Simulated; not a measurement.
# Cu2Cr4O8, revPBE: a self-consistent calculation at fixed positions

Program: an electronic-structure code (development build), plane waves with its own PAW datasets. The cell matches entry 2006190 of the Crystallography Open Database, at 1.006 times its volume per atom.

## Input

Lengths are in Å, energies in eV and positions fractional. Keys for the starting density, mixing and convergence are left out.

```yaml
crystal:
  lattice:
    - [-3.02307079, 3.02307079, 3.90217162]
    - [3.02307079, -3.02307079, 3.90217162]
    - [3.02307079, 3.02307079, -3.90217162]
  atoms:
    - { symbol: Cu, position: [0.125, 0.875, 0.25] }
    - { symbol: Cu, position: [0.875, 0.125, 0.75] }
    - { symbol: Cr, position: [0.0, 0.5, 0.5] }
    - { symbol: Cr, position: [0.5, 0.5, 0.5] }
    - { symbol: Cr, position: [0.5, 0.5, 0.0] }
    - { symbol: Cr, position: [0.5, 0.0, 0.0] }
    - { symbol: O, position: [0.7152, 0.248, 0.4672] }
    - { symbol: O, position: [0.248, 0.2808, 0.5328] }
    - { symbol: O, position: [0.2808, 0.248, 0.0328] }
    - { symbol: O, position: [0.248, 0.7152, 0.9672] }
    - { symbol: O, position: [0.2848, 0.752, 0.5328] }
    - { symbol: O, position: [0.752, 0.2848, 0.0328] }
    - { symbol: O, position: [0.7192, 0.752, 0.9672] }
    - { symbol: O, position: [0.752, 0.7192, 0.4672] }
kpoints:
  mp_grid: { grid: [4, 4, 4], shift: [0.0, 0.0, 0.0] }
magnetization:
  spin_polarized: false
scf:
  occupations: { method: tetrahedron }
  lower_state_search: "off"
hamiltonian:
  pseudopotentials: { kind: paw }
  xc: revpbe
basis:
  ecutwfc: 420
```

## Result

- Free energy: -31329.6340 eV per cell, -2237.8310 eV per atom (its zero depends on the PAW datasets)
- Valence electrons: 142
- k-points at the start of the run: 13
- Spin: not polarised

Electrons near each atom are the smooth valence density's integral over a sphere (radii in Å: Cu 1.40, Cr 1.40, O 0.95). The spheres may overlap, only waves up to 11 Å⁻¹ are summed, and the values aren't ionic charges.

| Atom | Electrons |
|---|---|
| Cu 1 | 18.98 |
| Cu 2 | 18.98 |
| Cr 3 | 14.13 |
| Cr 4 | 14.13 |
| Cr 5 | 14.13 |
| Cr 6 | 14.13 |
| O 7 | 5.72 |
| O 8 | 5.72 |
| O 9 | 5.72 |
| O 10 | 5.72 |
| O 11 | 5.72 |
| O 12 | 5.72 |
| O 13 | 5.72 |
| O 14 | 5.72 |

Long-wave Fourier components of the smooth valence density, as its integral over the cell times exp(-iG·r), in electrons:

| h k l | d, Å | Re | Im |
|---|---|---|---|
| 0 1 0 | 4.780 | -3.46 | 0.00 |
| 0 1 -1 | 4.780 | 3.46 | 0.00 |
| 1 0 0 | 4.780 | -3.46 | 0.00 |
| 1 0 -1 | 4.780 | -3.46 | 0.00 |
| 1 -1 1 | 3.023 | -30.6 | 0.00 |
| 1 -1 -1 | 3.023 | 30.6 | 0.00 |
| 2 0 -1 | 2.882 | 28.3 | 0.00 |
| 0 2 -1 | 2.882 | -28.3 | 0.00 |
| 1 1 0 | 2.882 | 28.3 | 0.00 |
| 1 1 -2 | 2.882 | -28.3 | 0.00 |
| 0 1 1 | 2.555 | 32.2 | 0.00 |
| 0 1 -2 | 2.555 | -32.2 | 0.00 |
| 1 0 1 | 2.555 | -32.2 | 0.00 |
| 1 0 -2 | 2.555 | -32.2 | 0.00 |

This state isn't known to be the ground state.
